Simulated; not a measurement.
# Co2As4, r2SCAN: a self-consistent calculation at fixed positions

Program: an electronic-structure code (development build), plane waves with its own PAW datasets. The cell is a known structure type with other elements put in, then strained and with its atoms displaced. It was generated, and needn't be a real material.

## Input

Lengths are in Å, energies in eV and positions fractional. Keys for the starting density, mixing and convergence are left out.

```yaml
crystal:
  lattice:
    - [5.306585, 0.046919, -0.160396]
    - [0.053669, 6.044334, 0.025406]
    - [-0.089296, 0.012365, 2.929868]
  atoms:
    - { symbol: Co, position: [0.989863, 0.00355, 0.005785] }
    - { symbol: Co, position: [0.492119, 0.488036, 0.504789] }
    - { symbol: As, position: [0.176477, 0.357017, 0.953136] }
    - { symbol: As, position: [0.856598, 0.609863, 0.011955] }
    - { symbol: As, position: [0.677115, 0.159252, 0.506851] }
    - { symbol: As, position: [0.365811, 0.865348, 0.516646] }
kpoints:
  mp_grid: { grid: [4, 3, 6], shift: [0.0, 0.5, 0.5] }
magnetization:
  spin_polarized: false
scf:
  occupations: { method: fermi_dirac }
  lower_state_search: "off"
hamiltonian:
  pseudopotentials: { kind: paw }
  xc: r2scan
basis:
  ecutwfc: 500
```

## Result

- Free energy: -29721.7342 eV per cell, -4953.6224 eV per atom (its zero depends on the PAW datasets)
- Energy extrapolated to zero smearing: -29721.6917 eV per cell
- Valence electrons: 94
- k-points at the start of the run: 36
- Spin: not polarised

Electrons near each atom are the smooth valence density's integral over a sphere (radii in Å: Co 1.39, As 1.40). The spheres may overlap, only waves up to 11 Å⁻¹ are summed, and the values aren't ionic charges.

| Atom | Electrons |
|---|---|
| Co 1 | 16.88 |
| Co 2 | 17.19 |
| As 3 | 14.38 |
| As 4 | 14.24 |
| As 5 | 14.37 |
| As 6 | 14.13 |

Long-wave Fourier components of the smooth valence density, as the integral over the cell of the density times exp(-iG·r), in electrons:

| h k l | d, Å | Re | Im |
|---|---|---|---|
| 0 1 0 | 6.043 | -2.50 | -4.70 |
| 1 0 0 | 5.299 | -0.55 | 0.71 |
| 1 1 0 | 4.020 | 12.9 | 0.79 |
| 1 -1 0 | 3.949 | 10.3 | 1.11 |
| 0 2 0 | 3.022 | 19.4 | 2.10 |
| 0 0 1 | 2.926 | -0.40 | 3.52 |
| 2 0 0 | 2.649 | 9.07 | 6.12 |
| 1 2 0 | 2.646 | 32.1 | -5.56 |
| 0 1 1 | 2.643 | 2.09 | -0.61 |
| 1 0 -1 | 2.630 | 39.8 | 0.09 |
| 0 1 -1 | 2.624 | -2.18 | 1.52 |
| 1 -2 0 | 2.605 | -26.4 | 7.03 |
| 1 0 1 | 2.498 | 44.7 | -1.52 |
| 2 1 0 | 2.443 | -21.6 | 5.49 |

This state isn't known to be the ground state. Spin polarisation was switched off, and a magnetic state may lie much lower.
